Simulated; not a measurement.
# C2NOH7, a composed functional: a self-consistent calculation at fixed positions

Program: an electronic-structure code (development build), plane waves with its own PAW datasets. The system is an isolated atom, molecule or cluster in a periodic box.

## Input

Lengths are in Å, energies in eV and positions fractional. Keys for the starting density, mixing and convergence are left out.

```yaml
crystal:
  lattice:
    - [12.849928, 0.0, 0.0]
    - [0.0, 14.879802, 0.0]
    - [0.0, 0.0, 12.413382]
  atoms:
    - { symbol: C, position: [0.46265253, 0.412309165, 0.545423076] }
    - { symbol: "N", position: [0.473262652, 0.451718102, 0.436655261] }
    - { symbol: O, position: [0.451728596, 0.54206745, 0.443407435] }
    - { symbol: C, position: [0.5450772, 0.586018101, 0.475510846] }
    - { symbol: H, position: [0.528838534, 0.430377035, 0.591446718] }
    - { symbol: H, position: [0.394673641, 0.436531246, 0.581119872] }
    - { symbol: H, position: [0.459340062, 0.340833013, 0.538759724] }
    - { symbol: H, position: [0.546518236, 0.442265251, 0.408553282] }
    - { symbol: H, position: [0.605326359, 0.574230681, 0.41657917] }
    - { symbol: H, position: [0.568318905, 0.564518431, 0.552050725] }
    - { symbol: H, position: [0.529238363, 0.659166987, 0.478939723] }
kpoints:
  mp_grid: { grid: [1, 1, 1], shift: [0, 0, 0] }
magnetization:
  spin_polarized: false
scf:
  occupations: { method: fixed }
hamiltonian:
  pseudopotentials: { kind: paw }
  xc:
    exchange: pbe
    correlation: pbe
    exx: { coeff: 0.125, omega: 0.101 }
basis:
  ecutwfc: 420
```

## Result

- Free energy: -1563.0330 eV per cell, -142.0939 eV per atom (its zero depends on the PAW datasets)
- Valence electrons: 26
- k-points at the start of the run: 1
- Spin: not polarised

Electrons near each atom are the smooth valence density's integral over a sphere (radii in Å: C 1.06, N 1.02, O 0.95, H 0.66). The spheres may overlap, only waves up to 11 Å⁻¹ are summed, and the values aren't ionic charges.

| Atom | Electrons |
|---|---|
| C 1 | 4.80 |
| N 2 | 5.60 |
| O 3 | 6.00 |
| C 4 | 4.82 |
| H 5 | 0.93 |
| H 6 | 0.94 |
| H 7 | 0.91 |
| H 8 | 0.99 |
| H 9 | 0.90 |
| H 10 | 0.95 |
| H 11 | 0.86 |

Long-wave Fourier components of the smooth valence density, as its integral over the cell times exp(-iG·r), in electrons:

| h k l | d, Å | Re | Im |
|---|---|---|---|
| 0 1 0 | 14.880 | -22.7 | -0.27 |
| 1 0 0 | 12.850 | -24.2 | -1.81 |
| 0 0 1 | 12.413 | -23.7 | -3.15 |
| 1 1 0 | 9.725 | 19.4 | 2.09 |
| 1 -1 0 | 9.725 | 22.7 | 1.39 |
| 0 1 1 | 9.532 | 22.0 | 3.15 |
| 0 1 -1 | 9.532 | 19.2 | -3.02 |
| 1 0 1 | 8.928 | 22.0 | 4.59 |
| 1 0 -1 | 8.928 | 22.1 | -1.35 |
| 1 1 1 | 7.656 | -18.8 | -4.78 |
| 1 1 -1 | 7.656 | -16.5 | 1.35 |
| 1 -1 1 | 7.656 | -19.2 | -4.17 |
| 1 -1 -1 | 7.656 | -22.1 | 1.34 |
| 0 2 0 | 7.440 | 14.5 | 0.38 |

This state isn't known to be the ground state.
